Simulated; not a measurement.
# Li2Yb2Pt4, PBE +U: a self-consistent calculation at fixed positions

Program: an electronic-structure code (development build), plane waves with its own PAW datasets. The cell is a known structure type with other elements put in, at an estimated volume. It was generated, and needn't be a real material.

## Input

Lengths are in Å, energies in eV and positions fractional. Keys for the starting density, mixing and convergence are left out.

```yaml
crystal:
  lattice:
    - [1.79342385, 3.10630006, 0.0]
    - [-3.58684769, 6.21260012, 0.0]
    - [0.0, -2.0708637, 6.12190218]
  atoms:
    - { symbol: Li, position: [0.0, 0.0, 0.0], spin: 0.0 }
    - { symbol: Li, position: [0.0, 0.5, 0.0], spin: 0.0 }
    - { symbol: Yb, position: [0.5, 0.25, 0.5], spin: 1.0 }
    - { symbol: Yb, position: [0.5, 0.75, 0.5], spin: -1.0 }
    - { symbol: Pt, position: [0.24238, 0.12119, 0.72714], spin: 0.0 }
    - { symbol: Pt, position: [0.24238, 0.62119, 0.72714], spin: 0.0 }
    - { symbol: Pt, position: [0.75762, 0.37881, 0.27286], spin: 0.0 }
    - { symbol: Pt, position: [0.75762, 0.87881, 0.27286], spin: 0.0 }
kpoints:
  mp_grid: { grid: [6, 3, 3], shift: [0.5, 0.5, 0.5] }
magnetization:
  spin_polarized: true
scf:
  occupations: { method: fermi_dirac }
hamiltonian:
  pseudopotentials: { kind: paw }
  xc: pbe
  hubbard:
    projectors: all-electron-ortho-atomic
    sites: [{ species: Yb, l: f, u: 7.78, j: 0.48 }]
basis:
  ecutwfc: 420
```

## Result

- Free energy: -78088.5394 eV per cell, -9761.0674 eV per atom (its zero depends on the PAW datasets)
- Energy extrapolated to zero smearing: -78088.5274 eV per cell
- Valence electrons: 126
- k-points at the start of the run: 27
- Spin: collinear
- Total spin moment of the cell: about 0.0 μB

Electrons near each atom are the smooth valence density's integral over a sphere (radii in Å: Li 1.40, Yb 1.40, Pt 1.40). The spheres may overlap, only waves up to 11 Å⁻¹ are summed, and the values aren't ionic charges. The spin moments are the program's own, from other spheres that don't overlap.

| Atom | Electrons | Spin moment, μB |
|---|---|---|
| Li 1 | 2.92 | 0.00 |
| Li 2 | 2.92 | 0.00 |
| Yb 3 | 22.85 | 0.96 |
| Yb 4 | 22.85 | -0.96 |
| Pt 5 | 17.25 | 0.00 |
| Pt 6 | 17.25 | 0.00 |
| Pt 7 | 17.25 | 0.00 |
| Pt 8 | 17.25 | 0.00 |

Long-wave Fourier components of the smooth valence density, as its integral over the cell times exp(-iG·r), in electrons:

| h k l | d, Å | Re | Im |
|---|---|---|---|
| 0 0 1 | 6.122 | -46.9 | 0.00 |
| 0 2 0 | 3.063 | -27.1 | 0.00 |
| 1 2 -1 | 3.063 | -27.1 | 0.00 |
| 1 0 0 | 3.063 | -27.1 | 0.00 |
| 0 0 2 | 3.061 | -5.80 | 0.00 |
| 0 2 -1 | 2.942 | -6.74 | 0.00 |
| 1 0 -1 | 2.942 | -6.74 | 0.00 |
| 1 2 0 | 2.942 | -6.75 | 0.00 |
| 0 2 1 | 2.573 | 69.1 | 0.00 |
| 1 0 1 | 2.573 | 69.1 | 0.00 |
| 1 2 -2 | 2.573 | 69.1 | 0.00 |
| 1 0 -2 | 2.372 | -16.1 | 0.00 |
| 1 2 1 | 2.372 | -16.1 | 0.00 |
| 0 2 -2 | 2.372 | -16.1 | 0.00 |

This state isn't known to be the ground state.
